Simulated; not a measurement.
# Pd3BCe, PBE: a self-consistent calculation at fixed positions

Program: an electronic-structure code (development build), plane waves with its own PAW datasets. The cell is a known structure type with other elements put in, at an estimated volume. It was generated, and needn't be a real material.

## Input

Lengths are in Å, energies in eV and positions fractional. Keys for the starting density, mixing and convergence are left out.

```yaml
crystal:
  lattice:
    - [4.016157, 0.0, 0.0]
    - [0.0, 4.016157, 0.0]
    - [0.0, 0.0, 5.087802]
  atoms:
    - { symbol: Pd, position: [0.0, 0.5, 0.5] }
    - { symbol: Pd, position: [0.5, 0.0, 0.5] }
    - { symbol: B, position: [0.5, 0.5, 0.665] }
    - { symbol: Ce, position: [0.0, 0.0, 0.0] }
    - { symbol: Pd, position: [0.5, 0.5, 0.1076] }
kpoints:
  mp_grid: { grid: [5, 5, 4], shift: [0.5, 0.5, 0.5] }
magnetization:
  spin_polarized: false
scf:
  occupations: { method: fermi_dirac, width: 0.0195 }
  lower_state_search: "off"
hamiltonian:
  pseudopotentials: { kind: paw }
  xc: pbe
basis:
  ecutwfc: 420
```

## Result

- Free energy: -27652.9436 eV per cell, -5530.5887 eV per atom (its zero depends on the PAW datasets)
- Energy extrapolated to zero smearing: -27652.9328 eV per cell
- Valence electrons: 69
- k-points at the start of the run: 12
- Spin: not polarised

Electrons near each atom are the smooth valence density's integral over a sphere (radii in Å: Pd 1.40, B 1.15, Ce 1.40). The spheres may overlap, only waves up to 11 Å⁻¹ are summed, and the values aren't ionic charges.

| Atom | Electrons |
|---|---|
| Pd 1 | 17.48 |
| Pd 2 | 17.48 |
| B 3 | 2.86 |
| Ce 4 | 9.36 |
| Pd 5 | 17.48 |

Long-wave Fourier components of the smooth valence density, as its integral over the cell times exp(-iG·r), in electrons:

| h k l | d, Å | Re | Im |
|---|---|---|---|
| 0 0 1 | 5.088 | -11.5 | -7.59 |
| 0 1 0 | 4.016 | -9.12 | 0.00 |
| 1 0 0 | 4.016 | -9.12 | 0.00 |
| 0 1 1 | 3.152 | -3.84 | 6.27 |
| 0 1 -1 | 3.152 | -3.84 | -6.27 |
| 1 0 1 | 3.152 | -3.84 | 6.27 |
| 1 0 -1 | 3.152 | -3.84 | -6.27 |
| 1 1 0 | 2.840 | -5.76 | 0.00 |
| 1 -1 0 | 2.840 | -5.76 | 0.00 |
| 0 0 2 | 2.544 | 25.0 | -10.6 |
| 1 1 1 | 2.480 | 29.7 | -5.29 |
| 1 1 -1 | 2.480 | 29.7 | 5.29 |
| 1 -1 1 | 2.480 | 29.7 | -5.29 |
| 1 -1 -1 | 2.480 | 29.7 | 5.29 |

This state isn't known to be the ground state.
